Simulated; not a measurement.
# PCH, a composed functional: a self-consistent calculation at fixed positions

Program: an electronic-structure code (development build), plane waves with its own PAW datasets. The system is an isolated atom, molecule or cluster in a periodic box.

## Input

Lengths are in Å, energies in eV and positions fractional. Keys for the starting density, mixing and convergence are left out.

```yaml
crystal:
  lattice:
    - [11.859418, 0.0, 0.0]
    - [0.0, 10.432284, 0.0]
    - [0.0, 0.0, 9.871332]
  atoms:
    - { symbol: P, position: [0.593977478, 0.515950886, 0.533950256], spin: 1.0 }
    - { symbol: C, position: [0.481258054, 0.469720182, 0.466049744], spin: 1.0 }
    - { symbol: H, position: [0.406022522, 0.530279818, 0.4741748] }
kpoints:
  mp_grid: { grid: [1, 1, 1], shift: [0.0, 0.0, 0.0] }
magnetization:
  spin_polarized: true
scf:
  occupations: { method: fermi_dirac, width: 0.0523 }
hamiltonian:
  pseudopotentials: { kind: paw }
  xc: { exchange: rpbe, correlation: vwn5 }
basis:
  ecutwfc: 420
```

## Result

- Free energy: -1046.6266 eV per cell, -348.8755 eV per atom (its zero depends on the PAW datasets)
- Energy extrapolated to zero smearing: -1046.6266 eV per cell
- Valence electrons: 10
- k-points at the start of the run: 1
- Spin: collinear, with every site's spin moment under 0.01 μB

Electrons near each atom are the smooth valence density's integral over a sphere (radii in Å: P 1.39, C 1.06, H 0.66). The spheres may overlap, only waves up to 11 Å⁻¹ are summed, and the values aren't ionic charges.

| Atom | Electrons |
|---|---|
| P 1 | 4.84 |
| C 2 | 4.05 |
| H 3 | 0.83 |

Long-wave Fourier components of the smooth valence density, as its integral over the cell times exp(-iG·r), in electrons:

| h k l | d, Å | Re | Im |
|---|---|---|---|
| 1 0 0 | 11.859 | -8.54 | 1.59 |
| 0 1 0 | 10.432 | -9.23 | -0.19 |
| 0 0 1 | 9.871 | -9.05 | -0.06 |
| 1 1 0 | 7.833 | 7.66 | -1.15 |
| 1 -1 0 | 7.833 | 8.13 | -1.71 |
| 1 0 1 | 7.587 | 7.10 | -1.15 |
| 1 0 -1 | 7.587 | 8.39 | -1.57 |
| 0 1 1 | 7.170 | 8.18 | 0.25 |
| 0 1 -1 | 7.170 | 8.56 | 0.11 |
| 1 1 1 | 6.136 | -6.20 | 0.73 |
| 1 1 -1 | 6.136 | -7.73 | 1.20 |
| 1 -1 1 | 6.136 | -6.96 | 1.30 |
| 1 -1 -1 | 6.136 | -7.81 | 1.66 |
| 2 0 0 | 5.930 | 5.26 | -1.85 |

This state isn't known to be the ground state.
